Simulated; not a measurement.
# Ag2Ga2Se4, r2SCAN: a self-consistent calculation at fixed positions

Program: an electronic-structure code (development build), plane waves with its own PAW datasets. The cell is a known structure type with other elements put in, at an estimated volume, with no exact symmetry. It was generated, and needn't be a real material.

## Input

Lengths are in Å, energies in eV and positions fractional. Keys for the starting density, mixing and convergence are left out.

```yaml
crystal:
  lattice:
    - [0.01050133, 5.95147237, 0.0481896]
    - [5.99421861, 0.01050133, -0.00450825]
    - [3.00645444, 2.93722534, -5.34533902]
  atoms:
    - { symbol: Ag, position: [0.000996, 0.998897, 0.001921] }
    - { symbol: Ag, position: [0.77085, 0.268956, 0.483421] }
    - { symbol: Ga, position: [0.497715, 0.502321, 0.997762] }
    - { symbol: Ga, position: [0.234095, 0.741857, 0.512397] }
    - { symbol: Se, position: [0.361493, 0.409994, 0.758422] }
    - { symbol: Se, position: [0.592979, 0.117681, 0.244073] }
    - { symbol: Se, position: [0.872833, 0.840104, 0.750734] }
    - { symbol: Se, position: [0.153696, 0.609236, 0.258703] }
kpoints:
  mp_grid: { grid: [4, 4, 4], shift: [0.5, 0.5, 0.0] }
magnetization:
  spin_polarized: false
scf:
  occupations: { method: fermi_dirac }
  lower_state_search: "off"
hamiltonian:
  pseudopotentials: { kind: paw }
  xc: r2scan
basis:
  ecutwfc: 500
```

## Result

- Free energy: -44705.0414 eV per cell, -5588.1302 eV per atom (its zero depends on the PAW datasets)
- Energy extrapolated to zero smearing: -44705.0414 eV per cell
- Valence electrons: 128
- k-points at the start of the run: 32
- Spin: not polarised

Electrons near each atom are the smooth valence density's integral over a sphere (radii in Å: Ag 1.40, Ga 1.40, Se 1.40). The spheres may overlap, only waves up to 11 Å⁻¹ are summed, and the values aren't ionic charges.

| Atom | Electrons |
|---|---|
| Ag 1 | 18.09 |
| Ag 2 | 18.08 |
| Ga 3 | 12.20 |
| Ga 4 | 12.21 |
| Se 5 | 15.19 |
| Se 6 | 15.13 |
| Se 7 | 15.18 |
| Se 8 | 15.22 |

Long-wave Fourier components of the smooth valence density, as the integral over the cell of the density times exp(-iG·r), in electrons:

| h k l | d, Å | Re | Im |
|---|---|---|---|
| 0 0 1 | 5.367 | 0.68 | -0.89 |
| 1 0 0 | 5.241 | 5.54 | 0.47 |
| 0 1 1 | 5.237 | 0.70 | 0.19 |
| 0 1 0 | 5.230 | -2.03 | -1.15 |
| 1 0 1 | 5.169 | 0.17 | -1.01 |
| 1 1 1 | 4.231 | 0.10 | 2.81 |
| 1 -1 0 | 4.216 | -0.20 | 2.58 |
| 1 1 0 | 3.339 | 42.6 | 43.8 |
| 1 -1 -1 | 3.336 | 46.5 | -45.4 |
| 1 1 2 | 3.306 | 47.1 | -45.5 |
| 1 -1 1 | 3.295 | 46.8 | 45.7 |
| 1 0 -1 | 3.088 | 0.65 | -6.78 |
| 0 1 2 | 3.074 | 8.87 | -9.62 |
| 0 1 -1 | 3.070 | 12.0 | 6.17 |

This state isn't known to be the ground state.
